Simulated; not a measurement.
# Ni4Se8, r2SCAN: a self-consistent calculation at fixed positions

Program: an electronic-structure code (development build), plane waves with its own PAW datasets. The cell matches entry 1537617 of the Crystallography Open Database, at 0.978 times its volume per atom.

## Input

Lengths are in Å, energies in eV and positions fractional. Keys for the starting density, mixing and convergence are left out.

```yaml
crystal:
  lattice:
    - [5.91750809, 0.0, 0.0]
    - [0.0, 5.91750809, 0.0]
    - [0.0, 0.0, 5.91750809]
  atoms:
    - { symbol: Ni, position: [0.0, 0.0, 0.0] }
    - { symbol: Ni, position: [0.5, 0.0, 0.5] }
    - { symbol: Ni, position: [0.5, 0.5, 0.0] }
    - { symbol: Ni, position: [0.0, 0.5, 0.5] }
    - { symbol: Se, position: [0.38, 0.38, 0.38] }
    - { symbol: Se, position: [0.12, 0.62, 0.88] }
    - { symbol: Se, position: [0.88, 0.12, 0.62] }
    - { symbol: Se, position: [0.62, 0.88, 0.12] }
    - { symbol: Se, position: [0.62, 0.62, 0.62] }
    - { symbol: Se, position: [0.88, 0.38, 0.12] }
    - { symbol: Se, position: [0.12, 0.88, 0.38] }
    - { symbol: Se, position: [0.38, 0.12, 0.88] }
kpoints:
  mp_grid: { grid: [3, 3, 3], shift: [0.0, 0.0, 0.0] }
magnetization:
  spin_polarized: false
scf:
  occupations: { method: fermi_dirac, width: 0.067 }
  lower_state_search: "off"
hamiltonian:
  pseudopotentials: { kind: paw }
  xc: r2scan
basis:
  ecutwfc: 500
```

## Result

- Free energy: -67209.2571 eV per cell, -5600.7714 eV per atom (its zero depends on the PAW datasets)
- Energy extrapolated to zero smearing: -67209.2051 eV per cell
- Valence electrons: 200
- k-points at the start of the run: 4
- Spin: not polarised

Electrons near each atom are the smooth valence density's integral over a sphere (radii in Å: Ni 1.38, Se 1.40). The spheres may overlap, only waves up to 11 Å⁻¹ are summed, and the values aren't ionic charges.

| Atom | Electrons |
|---|---|
| Ni 1 | 17.85 |
| Ni 2 | 17.85 |
| Ni 3 | 17.85 |
| Ni 4 | 17.85 |
| Se 5 | 15.09 |
| Se 6 | 15.09 |
| Se 7 | 15.09 |
| Se 8 | 15.09 |
| Se 9 | 15.09 |
| Se 10 | 15.09 |
| Se 11 | 15.09 |
| Se 12 | 15.09 |

Long-wave Fourier components of the smooth valence density, as its integral over the cell times exp(-iG·r), in electrons:

| h k l | d, Å | Re | Im |
|---|---|---|---|
| 1 1 1 | 3.417 | 21.5 | 0.00 |
| 1 1 -1 | 3.417 | 21.5 | 0.00 |
| 1 -1 1 | 3.417 | 21.5 | 0.00 |
| 1 -1 -1 | 3.417 | 21.5 | 0.00 |
| 0 0 2 | 2.959 | 59.5 | 0.00 |
| 0 2 0 | 2.959 | 59.5 | 0.00 |
| 2 0 0 | 2.959 | 59.5 | 0.00 |
| 0 2 1 | 2.646 | 54.3 | 0.00 |
| 0 2 -1 | 2.646 | -54.3 | 0.00 |
| 1 0 2 | 2.646 | 54.3 | 0.00 |
| 1 0 -2 | 2.646 | -54.3 | 0.00 |
| 2 1 0 | 2.646 | 54.3 | 0.00 |
| 2 -1 0 | 2.646 | -54.3 | 0.00 |
| 1 2 1 | 2.416 | -36.9 | 0.00 |

This state isn't known to be the ground state.
